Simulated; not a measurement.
# ErS2C4N4, a composed functional: a self-consistent calculation at fixed positions

Program: an electronic-structure code (development build), plane waves with its own PAW datasets. The system is an isolated atom, molecule or cluster in a periodic box.

## Input

Lengths are in Å, energies in eV and positions fractional. Keys for the starting density, mixing and convergence are left out.

```yaml
crystal:
  lattice:
    - [14.510227, 0.0, 0.0]
    - [0.0, 14.567507, 0.0]
    - [0.0, 0.0, 15.906632]
  atoms:
    - { symbol: Er, position: [0.525893979, 0.469673277, 0.502377211], spin: 3 }
    - { symbol: S, position: [0.671003102, 0.371209385, 0.540866427] }
    - { symbol: S, position: [0.454185246, 0.327703275, 0.421650526] }
    - { symbol: C, position: [0.386247714, 0.565130664, 0.463224813] }
    - { symbol: "N", position: [0.328996898, 0.609716083, 0.44767628] }
    - { symbol: C, position: [0.594510832, 0.604466842, 0.573462272] }
    - { symbol: "N", position: [0.627759523, 0.672296725, 0.60688199] }
    - { symbol: C, position: [0.603584049, 0.512135221, 0.366543573] }
    - { symbol: "N", position: [0.635306945, 0.545397778, 0.300115053] }
    - { symbol: C, position: [0.450229588, 0.420325576, 0.63977511] }
    - { symbol: "N", position: [0.415367203, 0.398570918, 0.699884947] }
kpoints:
  mp_grid: { grid: [1, 1, 1], shift: [0.0, 0.0, 0.0] }
magnetization:
  spin_polarized: true
scf:
  occupations: { method: cold, width: 0.0868 }
hamiltonian:
  pseudopotentials: { kind: paw }
  xc: { exchange: r2scan, correlation: pbesol }
basis:
  ecutwfc: 500
```

## Result

- Free energy: -16468.2303 eV per cell, -1497.1118 eV per atom (its zero depends on the PAW datasets)
- Energy extrapolated to zero smearing: -16468.2237 eV per cell
- Valence electrons: 70
- k-points at the start of the run: 1
- Spin: collinear
- Total spin moment of the cell: about -1.4 μB

Electrons near each atom are the smooth valence density's integral over a sphere (radii in Å: Er 1.40, S 1.32, C 1.06, N 1.02). The spheres may overlap, only waves up to 11 Å⁻¹ are summed, and the values aren't ionic charges. The spin moments are the program's own, from other spheres that don't overlap.

| Atom | Electrons | Spin moment, μB |
|---|---|---|
| Er 1 | 19.73 | 2.96 |
| S 2 | 4.82 | -1.28 |
| S 3 | 4.80 | -1.31 |
| C 4 | 4.86 | -0.05 |
| N 5 | 5.41 | -0.07 |
| C 6 | 4.32 | -0.04 |
| N 7 | 5.04 | -0.09 |
| C 8 | 4.21 | -0.01 |
| N 9 | 4.97 | -0.09 |
| C 10 | 4.69 | 0.01 |
| N 11 | 5.29 | 0.04 |

Long-wave Fourier components of the smooth valence density, as its integral over the cell times exp(-iG·r), in electrons:

| h k l | d, Å | Re | Im |
|---|---|---|---|
| 0 0 1 | 15.907 | -56.0 | 1.60 |
| 0 1 0 | 14.568 | -56.5 | -4.52 |
| 1 0 0 | 14.510 | -55.5 | 7.95 |
| 0 1 1 | 10.743 | 47.4 | 3.56 |
| 0 1 -1 | 10.743 | 43.0 | 3.23 |
| 1 0 1 | 10.720 | 46.3 | -8.08 |
| 1 0 -1 | 10.720 | 43.4 | -3.73 |
| 1 1 0 | 10.280 | 44.3 | -0.52 |
| 1 -1 0 | 10.280 | 46.9 | -12.2 |
| 1 1 1 | 8.634 | -42.8 | -1.77 |
| 1 1 -1 | 8.634 | -34.0 | 1.93 |
| 1 -1 1 | 8.634 | -37.6 | 12.7 |
| 1 -1 -1 | 8.634 | -33.6 | 4.93 |
| 0 0 2 | 7.953 | 28.9 | -1.87 |

This state isn't known to be the ground state.
